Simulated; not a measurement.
# Cu4Se3K, PBE: a self-consistent calculation at fixed positions

Program: an electronic-structure code (development build), plane waves with its own PAW datasets. The cell is strained, with displaced atoms. It was generated, and needn't be a real material.

## Input

Lengths are in Å, energies in eV and positions fractional. Keys for the starting density, mixing and convergence are left out.

```yaml
crystal:
  lattice:
    - [4.016449, 0.002345, -0.004645]
    - [0.002345, 3.988964, 0.01105]
    - [-0.011233, 0.026727, 9.694585]
  atoms:
    - { symbol: Cu, position: [0.008974, 0.527259, 0.149073] }
    - { symbol: Cu, position: [0.558461, 0.949563, 0.122226] }
    - { symbol: Cu, position: [0.92146, 0.514972, 0.838643] }
    - { symbol: Cu, position: [0.480295, 0.020654, 0.869696] }
    - { symbol: Se, position: [0.553638, 0.521094, 0.993672] }
    - { symbol: Se, position: [0.923043, 0.023873, 0.336326] }
    - { symbol: Se, position: [0.989921, 0.003129, 0.689119] }
    - { symbol: K, position: [0.466439, 0.386911, 0.501632] }
kpoints:
  mp_grid: { grid: [5, 5, 2], shift: [0.0, 0.5, 0.5] }
magnetization:
  spin_polarized: false
scf:
  occupations: { method: fermi_dirac }
  lower_state_search: "off"
hamiltonian:
  pseudopotentials: { kind: paw }
  xc: pbe
basis:
  ecutwfc: 420
```

## Result

- Free energy: -44446.4505 eV per cell, -5555.8063 eV per atom (its zero depends on the PAW datasets)
- Energy extrapolated to zero smearing: -44446.3847 eV per cell
- Valence electrons: 133
- k-points at the start of the run: 25
- Spin: not polarised

Electrons near each atom are the smooth valence density's integral over a sphere (radii in Å: Cu 1.40, Se 1.40, K 1.40). The spheres may overlap, only waves up to 11 Å⁻¹ are summed, and the values aren't ionic charges.

| Atom | Electrons |
|---|---|
| Cu 1 | 18.40 |
| Cu 2 | 18.76 |
| Cu 3 | 18.81 |
| Cu 4 | 18.65 |
| Se 5 | 15.73 |
| Se 6 | 14.94 |
| Se 7 | 15.04 |
| K 8 | 7.92 |

Long-wave Fourier components of the smooth valence density, as its integral over the cell times exp(-iG·r), in electrons:

| h k l | d, Å | Re | Im |
|---|---|---|---|
| 0 0 1 | 9.694 | 39.8 | 3.22 |
| 0 0 2 | 4.847 | -8.92 | 2.61 |
| 1 0 0 | 4.016 | 5.21 | 20.2 |
| 0 1 0 | 3.989 | 7.44 | 2.68 |
| 1 0 -1 | 3.714 | -22.8 | 8.84 |
| 1 0 1 | 3.708 | -18.1 | 7.65 |
| 0 1 1 | 3.696 | -9.98 | 11.8 |
| 0 1 -1 | 3.682 | -18.9 | 10.4 |
| 0 0 3 | 3.232 | -22.9 | -8.87 |
| 1 0 -2 | 3.096 | -33.3 | 0.11 |
| 1 0 2 | 3.089 | -42.0 | -5.87 |
| 0 1 2 | 3.088 | -8.82 | 0.47 |
| 0 1 -2 | 3.072 | -26.3 | -4.57 |
| 1 1 0 | 2.832 | -22.6 | 1.37 |

This state isn't known to be the ground state.
